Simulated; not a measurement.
# Tb2Y2C, PBE: a self-consistent calculation at fixed positions

Program: an electronic-structure code (development build), plane waves with its own PAW datasets. The cell is disordered. It was generated, and needn't be a real material.

## Input

Lengths are in Å, energies in eV and positions fractional. Keys for the starting density, mixing and convergence are left out.

```yaml
crystal:
  lattice:
    - [4.847949, 0.753109, -0.270399]
    - [-0.539033, 4.836458, -0.242854]
    - [0.768937, -0.13851, 5.175201]
  atoms:
    - { symbol: Tb, position: [0.428339, 0.407494, 0.91225] }
    - { symbol: Tb, position: [0.494561, 0.877484, 0.509543] }
    - { symbol: "Y", position: [0.061904, 0.943808, 0.107728] }
    - { symbol: "Y", position: [0.013991, 0.47369, 0.494856] }
    - { symbol: C, position: [0.897093, 0.473432, 0.0454] }
kpoints:
  mp_grid: { grid: [4, 4, 4], shift: [0.0, 0.0, 0.5] }
magnetization:
  spin_polarized: false
scf:
  occupations: { method: fermi_dirac }
  lower_state_search: "off"
hamiltonian:
  pseudopotentials: { kind: paw }
  xc: pbe
basis:
  ecutwfc: 420
```

## Result

- Free energy: -27823.8881 eV per cell, -5564.7776 eV per atom (its zero depends on the PAW datasets)
- Energy extrapolated to zero smearing: -27823.1214 eV per cell
- Valence electrons: 64
- k-points at the start of the run: 32
- Spin: not polarised

Electrons near each atom are the smooth valence density's integral over a sphere (radii in Å: Tb 1.40, Y 1.40, C 1.06). The spheres may overlap, only waves up to 11 Å⁻¹ are summed, and the values aren't ionic charges.

| Atom | Electrons |
|---|---|
| Tb 1 | 17.03 |
| Tb 2 | 17.00 |
| Y 3 | 9.03 |
| Y 4 | 9.05 |
| C 5 | 3.51 |

Long-wave Fourier components of the smooth valence density, as its integral over the cell times exp(-iG·r), in electrons:

| h k l | d, Å | Re | Im |
|---|---|---|---|
| 0 0 1 | 5.190 | -0.76 | 2.71 |
| 1 0 0 | 4.888 | -11.1 | -8.94 |
| 0 1 0 | 4.845 | -5.57 | 3.14 |
| 1 0 1 | 3.732 | 5.56 | -15.9 |
| 0 1 -1 | 3.725 | -15.3 | -5.17 |
| 1 1 0 | 3.538 | -4.20 | -0.94 |
| 1 0 -1 | 3.407 | 1.41 | 7.14 |
| 0 1 1 | 3.383 | -6.27 | -20.0 |
| 1 -1 0 | 3.352 | -0.64 | 3.00 |
| 1 -1 1 | 2.997 | 22.2 | -10.3 |
| 1 1 -1 | 2.929 | 25.5 | 15.1 |
| 1 1 1 | 2.917 | 15.1 | 15.2 |
| 1 -1 -1 | 2.663 | 23.8 | -16.2 |
| 0 0 2 | 2.595 | 21.9 | 2.95 |

This state isn't known to be the ground state.
